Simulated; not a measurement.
# Fe2Se8Mo6, r2SCAN: a self-consistent calculation at fixed positions

Program: an electronic-structure code (development build), plane waves with its own PAW datasets. The cell is a known structure type with other elements put in, then strained and with its atoms displaced. It was generated, and needn't be a real material.

## Input

Lengths are in Å, energies in eV and positions fractional. Keys for the starting density, mixing and convergence are left out.

```yaml
crystal:
  lattice:
    - [6.696301, 0.080259, 0.015164]
    - [-0.074772, 6.590675, 0.070911]
    - [-0.84982, -0.643692, 6.664674]
  atoms:
    - { symbol: Fe, position: [0.095951, 0.003073, 0.847123] }
    - { symbol: Fe, position: [0.901506, 0.997578, 0.153101] }
    - { symbol: Se, position: [0.116477, 0.728478, 0.373171] }
    - { symbol: Se, position: [0.886823, 0.266426, 0.646517] }
    - { symbol: Se, position: [0.218542, 0.201167, 0.187841] }
    - { symbol: Se, position: [0.787338, 0.781683, 0.811565] }
    - { symbol: Se, position: [0.385518, 0.151503, 0.719597] }
    - { symbol: Se, position: [0.603069, 0.848527, 0.273185] }
    - { symbol: Se, position: [0.727053, 0.350954, 0.132704] }
    - { symbol: Se, position: [0.270741, 0.630288, 0.868614] }
    - { symbol: Mo, position: [0.227707, 0.417444, 0.534178] }
    - { symbol: Mo, position: [0.777889, 0.581065, 0.461663] }
    - { symbol: Mo, position: [0.402219, 0.544023, 0.219381] }
    - { symbol: Mo, position: [0.598392, 0.462549, 0.781763] }
    - { symbol: Mo, position: [0.549489, 0.222192, 0.410271] }
    - { symbol: Mo, position: [0.451212, 0.779726, 0.590152] }
kpoints:
  mp_grid: { grid: [3, 3, 3], shift: [0.5, 0.5, 0.0] }
magnetization:
  spin_polarized: false
scf:
  occupations: { method: gaussian, width: 0.0147 }
  lower_state_search: "off"
hamiltonian:
  pseudopotentials: { kind: paw }
  xc: r2scan
basis:
  ecutwfc: 500
```

## Result

- Free energy: -82605.4604 eV per cell, -5162.8413 eV per atom (its zero depends on the PAW datasets)
- Energy extrapolated to zero smearing: -82605.4604 eV per cell
- Valence electrons: 244
- k-points at the start of the run: 14
- Spin: not polarised

Electrons near each atom are the smooth valence density's integral over a sphere (radii in Å: Fe 1.40, Se 1.40, Mo 1.40). The spheres may overlap, only waves up to 11 Å⁻¹ are summed, and the values aren't ionic charges.

| Atom | Electrons |
|---|---|
| Fe 1 | 15.46 |
| Fe 2 | 15.43 |
| Se 3 | 15.37 |
| Se 4 | 15.27 |
| Se 5 | 15.30 |
| Se 6 | 15.35 |
| Se 7 | 15.51 |
| Se 8 | 15.50 |
| Se 9 | 15.32 |
| Se 10 | 15.33 |
| Mo 11 | 12.99 |
| Mo 12 | 12.90 |
| Mo 13 | 12.98 |
| Mo 14 | 12.99 |
| Mo 15 | 12.94 |
| Mo 16 | 12.92 |

Long-wave Fourier components of the smooth valence density, as its integral over the cell times exp(-iG·r), in electrons:

| h k l | d, Å | Re | Im |
|---|---|---|---|
| 0 0 1 | 6.673 | -15.9 | 0.70 |
| 1 0 0 | 6.644 | -13.7 | -0.96 |
| 0 1 0 | 6.568 | -8.85 | -0.47 |
| 1 0 -1 | 5.034 | 6.38 | -0.70 |
| 0 1 -1 | 4.891 | 18.3 | 0.72 |
| 1 -1 0 | 4.694 | 24.5 | -0.11 |
| 1 1 0 | 4.648 | 19.9 | -0.36 |
| 0 1 1 | 4.496 | 16.3 | -2.82 |
| 1 0 1 | 4.439 | 20.9 | 3.65 |
| 1 1 -1 | 4.108 | 11.0 | -0.05 |
| 1 -1 -1 | 3.892 | 14.9 | -0.42 |
| 1 -1 1 | 3.789 | 35.5 | 2.83 |
| 1 1 1 | 3.576 | 38.1 | -1.10 |
| 0 0 2 | 3.337 | -45.2 | -0.12 |

This state isn't known to be the ground state.
